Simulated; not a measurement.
# B11SiI4P2, revPBE: a self-consistent calculation at fixed positions

Program: an electronic-structure code (development build), plane waves with its own PAW datasets. The cell is a crystal's, with a point defect. It was generated, and needn't be a real material.

## Input

Lengths are in Å, energies in eV and positions fractional. Keys for the starting density, mixing and convergence are left out.

```yaml
crystal:
  lattice:
    - [-1.844744, 4.035883, 5.033462]
    - [7.472918, -0.065113, 0.08678]
    - [1.776796, 3.832243, -4.898645]
  atoms:
    - { symbol: B, position: [0.539652, 0.149672, 0.937581] }
    - { symbol: B, position: [0.543323, 0.650291, 0.928873] }
    - { symbol: B, position: [0.067119, 0.149707, 0.466399] }
    - { symbol: B, position: [0.067091, 0.647556, 0.459006] }
    - { symbol: Si, position: [0.461077, 0.351713, 0.070022] }
    - { symbol: B, position: [0.464141, 0.851759, 0.068086] }
    - { symbol: B, position: [0.935442, 0.34581, 0.545785] }
    - { symbol: B, position: [0.928379, 0.842576, 0.537682] }
    - { symbol: I, position: [0.350457, 0.427456, 0.651783] }
    - { symbol: I, position: [0.350906, 0.920929, 0.657779] }
    - { symbol: I, position: [0.658629, 0.071095, 0.345107] }
    - { symbol: I, position: [0.648929, 0.572467, 0.347528] }
    - { symbol: P, position: [0.001278, 0.000207, 0.004427] }
    - { symbol: P, position: [0.003265, 0.503826, 0.003233] }
    - { symbol: B, position: [0.63716, 0.250243, 0.641982] }
    - { symbol: B, position: [0.638678, 0.746002, 0.646422] }
    - { symbol: B, position: [0.360752, 0.252082, 0.356281] }
    - { symbol: B, position: [0.349721, 0.745599, 0.352766] }
kpoints:
  mp_grid: { grid: [3, 3, 3], shift: [0.0, 0.5, 0.5] }
magnetization:
  spin_polarized: false
scf:
  occupations: { method: fermi_dirac }
  lower_state_search: "off"
hamiltonian:
  pseudopotentials: { kind: paw }
  xc: revpbe
basis:
  ecutwfc: 420
```

## Result

- Free energy: -33918.3254 eV per cell, -1884.3514 eV per atom (its zero depends on the PAW datasets)
- Energy extrapolated to zero smearing: -33918.1428 eV per cell
- Valence electrons: 115
- k-points at the start of the run: 14
- Spin: not polarised

Electrons near each atom are the smooth valence density's integral over a sphere (radii in Å: B 1.15, Si 1.40, I 1.40, P 1.39). The spheres may overlap, only waves up to 11 Å⁻¹ are summed, and the values aren't ionic charges.

| Atom | Electrons |
|---|---|
| B 1 | 2.52 |
| B 2 | 2.54 |
| B 3 | 2.33 |
| B 4 | 2.36 |
| Si 5 | 3.72 |
| B 6 | 2.42 |
| B 7 | 2.33 |
| B 8 | 2.33 |
| I 9 | 15.17 |
| I 10 | 15.07 |
| I 11 | 15.12 |
| I 12 | 15.16 |
| P 13 | 3.74 |
| P 14 | 3.75 |
| B 15 | 2.43 |
| B 16 | 2.46 |
| B 17 | 2.57 |
| B 18 | 2.42 |

Long-wave Fourier components of the smooth valence density, as its integral over the cell times exp(-iG·r), in electrons:

| h k l | d, Å | Re | Im |
|---|---|---|---|
| 0 1 0 | 7.050 | -0.81 | 0.30 |
| 1 0 0 | 6.281 | -33.4 | 0.26 |
| 0 0 1 | 6.073 | -31.2 | -0.24 |
| 1 -1 0 | 5.280 | 0.56 | 1.07 |
| 0 1 1 | 5.132 | 0.06 | -0.38 |
| 1 0 -1 | 4.984 | -16.9 | 0.18 |
| 1 -1 -1 | 4.908 | -0.68 | -0.34 |
| 1 1 0 | 4.261 | 1.10 | 0.41 |
| 0 1 -1 | 4.207 | 1.18 | -0.03 |
| 1 0 1 | 3.932 | 37.7 | -0.83 |
| 1 1 -1 | 3.553 | -1.53 | -0.08 |
| 0 2 0 | 3.525 | 21.1 | 0.21 |
| 1 -2 -1 | 3.471 | 18.1 | -0.80 |
| 1 -1 1 | 3.441 | -0.41 | -1.11 |

This state isn't known to be the ground state.
